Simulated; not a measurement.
# Cu2FeSnS4, PBE +U: a self-consistent calculation at fixed positions

Program: an electronic-structure code (development build), plane waves with its own PAW datasets. The cell is strained, with displaced atoms. It was generated, and needn't be a real material.

## Input

Lengths are in Å, energies in eV and positions fractional. Keys for the starting density, mixing and convergence are left out.

```yaml
crystal:
  lattice:
    - [0.009104, 5.54618, 0.018414]
    - [5.504446, 0.009104, -0.003336]
    - [2.760058, 2.759521, -5.477384]
  atoms:
    - { symbol: Cu, position: [0.761222, 0.256881, 0.497627] }
    - { symbol: Cu, position: [0.266163, 0.736471, 0.499961] }
    - { symbol: Fe, position: [0.014828, 0.002872, 0.994238] }
    - { symbol: Sn, position: [0.482734, 0.500464, 0.00927] }
    - { symbol: S, position: [0.626785, 0.613811, 0.261359] }
    - { symbol: S, position: [0.381795, 0.891436, 0.730356] }
    - { symbol: S, position: [0.110272, 0.111674, 0.260932] }
    - { symbol: S, position: [0.884584, 0.387386, 0.738291] }
kpoints:
  mp_grid: { grid: [4, 4, 4], shift: [0.0, 0.5, 0.0] }
magnetization:
  spin_polarized: true
scf:
  occupations: { method: fermi_dirac }
hamiltonian:
  pseudopotentials: { kind: paw }
  xc: pbe
  hubbard:
    projectors: all-electron-ortho-atomic
    sites:
      - { species: Cu, l: d, u_eff: 6.92 }
      - { species: Fe, l: d, u_eff: 3.04 }
    double_counting: amf
basis:
  ecutwfc: 420
```

## Result

- Free energy: -27366.8647 eV per cell, -3420.8581 eV per atom (its zero depends on the PAW datasets)
- Energy extrapolated to zero smearing: -27366.8604 eV per cell
- Valence electrons: 92
- k-points at the start of the run: 32
- Spin: collinear
- Total spin moment of the cell: about 0.0 μB

Electrons near each atom are the smooth valence density's integral over a sphere (radii in Å: Cu 1.40, Fe 1.40, Sn 1.40, S 1.32). The spheres may overlap, only waves up to 11 Å⁻¹ are summed, and the values aren't ionic charges. The spin moments are the program's own, from other spheres that don't overlap.

| Atom | Electrons | Spin moment, μB |
|---|---|---|
| Cu 1 | 18.65 | 0.00 |
| Cu 2 | 18.62 | 0.00 |
| Fe 3 | 15.25 | 0.00 |
| Sn 4 | 12.32 | 0.00 |
| S 5 | 5.43 | -0.01 |
| S 6 | 5.42 | 0.01 |
| S 7 | 5.42 | 0.00 |
| S 8 | 5.39 | -0.01 |

Long-wave Fourier components of the smooth valence density, as the integral over the cell of the density times exp(-iG·r), in electrons:

| h k l | d, Å | Re | Im |
|---|---|---|---|
| 0 0 1 | 5.485 | -10.7 | -0.42 |
| 1 0 0 | 4.963 | 2.68 | -2.13 |
| 1 0 1 | 4.936 | 4.13 | -1.50 |
| 0 1 1 | 4.922 | 4.76 | 0.83 |
| 0 1 0 | 4.917 | 0.76 | -0.31 |
| 1 1 1 | 3.913 | -9.62 | 0.67 |
| 1 -1 0 | 3.900 | -9.48 | 2.99 |
| 1 1 0 | 3.191 | 49.7 | -13.9 |
| 1 -1 -1 | 3.187 | 49.7 | 8.31 |
| 1 1 2 | 3.180 | 49.7 | 9.51 |
| 1 -1 1 | 3.170 | 49.8 | -14.4 |
| 1 0 -1 | 3.062 | 3.38 | -2.66 |
| 0 1 2 | 3.047 | 1.93 | 1.38 |
| 0 1 -1 | 3.044 | 5.20 | -1.15 |

This state isn't known to be the ground state.
